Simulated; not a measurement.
# Cs2Cl6Re, BLYP with spin-orbit coupling: a self-consistent calculation at fixed positions

Program: an electronic-structure code (development build), plane waves with its own PAW datasets. The cell is strained, with displaced atoms. It was generated, and needn't be a real material.

## Input

Lengths are in Å, energies in eV and positions fractional. Keys for the starting density, mixing and convergence are left out.

```yaml
crystal:
  lattice:
    - [0.01198, 5.215407, 5.289658]
    - [5.298826, -0.048364, 5.350003]
    - [5.250131, 5.227056, 0.000331]
  atoms:
    - { symbol: Cs, position: [0.24283, 0.253307, 0.218412] }
    - { symbol: Cs, position: [0.72627, 0.771538, 0.765276] }
    - { symbol: Cl, position: [0.767521, 0.228284, 0.242471] }
    - { symbol: Cl, position: [0.256832, 0.796161, 0.179286] }
    - { symbol: Cl, position: [0.221477, 0.737661, 0.803942] }
    - { symbol: Cl, position: [0.789108, 0.198546, 0.762448] }
    - { symbol: Cl, position: [0.222193, 0.223878, 0.763812] }
    - { symbol: Cl, position: [0.736778, 0.796091, 0.233906] }
    - { symbol: Re, position: [0.985161, 0.001011, 0.04183] }
kpoints:
  mp_grid: { grid: [3, 3, 3], shift: [0.5, 0.0, 0.0] }
magnetization:
  noncollinear: true
  spin_orbit: true
scf:
  occupations: { method: methfessel_paxton, width: 0.0209 }
hamiltonian:
  pseudopotentials: { kind: paw_fr }
  xc: blyp
basis:
  ecutwfc: 420
```

## Result

- Free energy: -28825.8892 eV per cell, -3202.8766 eV per atom (its zero depends on the PAW datasets)
- Energy extrapolated to zero smearing: -28825.8893 eV per cell
- Valence electrons: 75
- k-points at the start of the run: 14
- Spin: spinor wavefunctions, with every site's spin moment under 0.01 μB

Electrons near each atom are the smooth valence density's integral over a sphere (radii in Å: Cs 1.40, Cl 1.28, Re 1.40). The spheres may overlap, only waves up to 11 Å⁻¹ are summed, and the values aren't ionic charges.

| Atom | Electrons |
|---|---|
| Cs 1 | 6.68 |
| Cs 2 | 6.68 |
| Cl 3 | 6.29 |
| Cl 4 | 6.34 |
| Cl 5 | 6.19 |
| Cl 6 | 6.19 |
| Cl 7 | 6.21 |
| Cl 8 | 6.22 |
| Re 9 | 13.54 |

Long-wave Fourier components of the smooth valence density, as the integral over the cell of the density times exp(-iG·r), in electrons:

| h k l | d, Å | Re | Im |
|---|---|---|---|
| 0 1 0 | 6.154 | 20.0 | -0.20 |
| 1 1 1 | 6.080 | 14.0 | -1.93 |
| 0 0 1 | 6.079 | 20.4 | -2.67 |
| 1 0 0 | 6.062 | 15.3 | 0.99 |
| 1 1 0 | 5.319 | 11.0 | 0.28 |
| 0 1 1 | 5.268 | 10.9 | -0.83 |
| 1 0 1 | 5.245 | 11.8 | -3.92 |
| 1 2 1 | 3.765 | 9.48 | -2.27 |
| 0 1 -1 | 3.756 | 10.5 | 5.51 |
| 1 -1 0 | 3.730 | 9.77 | 6.13 |
| 1 0 -1 | 3.722 | 8.69 | -1.63 |
| 2 1 1 | 3.714 | 9.57 | -0.12 |
| 1 1 2 | 3.704 | 8.89 | -3.20 |
| 1 2 0 | 3.223 | 7.53 | 0.16 |

A later search on this cell and these settings reached a state 56 meV per atom lower, so the state above isn't the ground state.
